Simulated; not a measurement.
# Br4Be2, PBE: a self-consistent calculation at fixed positions

Program: an electronic-structure code (development build), plane waves with its own PAW datasets. The cell is a crystal's, with a point defect. It was generated, and needn't be a real material.

## Input

Lengths are in Å, energies in eV and positions fractional. Keys for the starting density, mixing and convergence are left out.

```yaml
crystal:
  lattice:
    - [-0.026403, 0.182479, 5.635065]
    - [5.631221, 0.03928, -0.026527]
    - [2.865507, 5.300059, -2.659527]
  atoms:
    - { symbol: Br, position: [0.113328, 0.094782, 0.229938] }
    - { symbol: Be, position: [0.885299, 0.89601, 0.774893] }
    - { symbol: Br, position: [0.380811, 0.335101, 0.762472] }
    - { symbol: Br, position: [0.615391, 0.663874, 0.230479] }
    - { symbol: Be, position: [0.246164, 0.99535, 0.004153] }
    - { symbol: Br, position: [0.747016, 0.999175, 0.993853] }
kpoints:
  mp_grid: { grid: [4, 4, 4], shift: [0.0, 0.0, 0.0] }
magnetization:
  spin_polarized: false
scf:
  occupations: { method: fermi_dirac }
  lower_state_search: "off"
hamiltonian:
  pseudopotentials: { kind: paw }
  xc: pbe
basis:
  ecutwfc: 420
```

## Result

- Free energy: -11310.9298 eV per cell, -1885.1550 eV per atom (its zero depends on the PAW datasets)
- Energy extrapolated to zero smearing: -11310.8440 eV per cell
- Valence electrons: 32
- k-points at the start of the run: 36
- Spin: not polarised

Electrons near each atom are the smooth valence density's integral over a sphere (radii in Å: Br 1.40, Be 1.31). The spheres may overlap, only waves up to 11 Å⁻¹ are summed, and the values aren't ionic charges.

| Atom | Electrons |
|---|---|
| Br 1 | 6.26 |
| Be 2 | 1.50 |
| Br 3 | 6.24 |
| Br 4 | 6.28 |
| Be 5 | 1.99 |
| Br 6 | 6.71 |

Long-wave Fourier components of the smooth valence density, as its integral over the cell times exp(-iG·r), in electrons:

| h k l | d, Å | Re | Im |
|---|---|---|---|
| 0 0 1 | 5.363 | 8.35 | -3.72 |
| 1 0 0 | 5.120 | -2.75 | 0.85 |
| 0 1 1 | 5.015 | 11.4 | -2.96 |
| 0 1 0 | 4.956 | 6.00 | -2.13 |
| 1 0 -1 | 4.856 | -2.66 | 6.28 |
| 1 -1 -1 | 4.000 | -0.23 | 6.49 |
| 1 1 0 | 3.960 | -0.25 | -0.03 |
| 1 1 1 | 3.273 | -10.1 | 1.56 |
| 1 -1 0 | 3.263 | 10.1 | 2.16 |
| 1 -1 -2 | 3.153 | -9.18 | 3.48 |
| 1 0 1 | 3.109 | 1.65 | 0.54 |
| 1 1 -1 | 3.105 | 9.45 | 2.65 |
| 0 1 2 | 3.038 | 3.85 | 1.51 |
| 0 1 -1 | 2.999 | 0.25 | 1.77 |

This state isn't known to be the ground state.
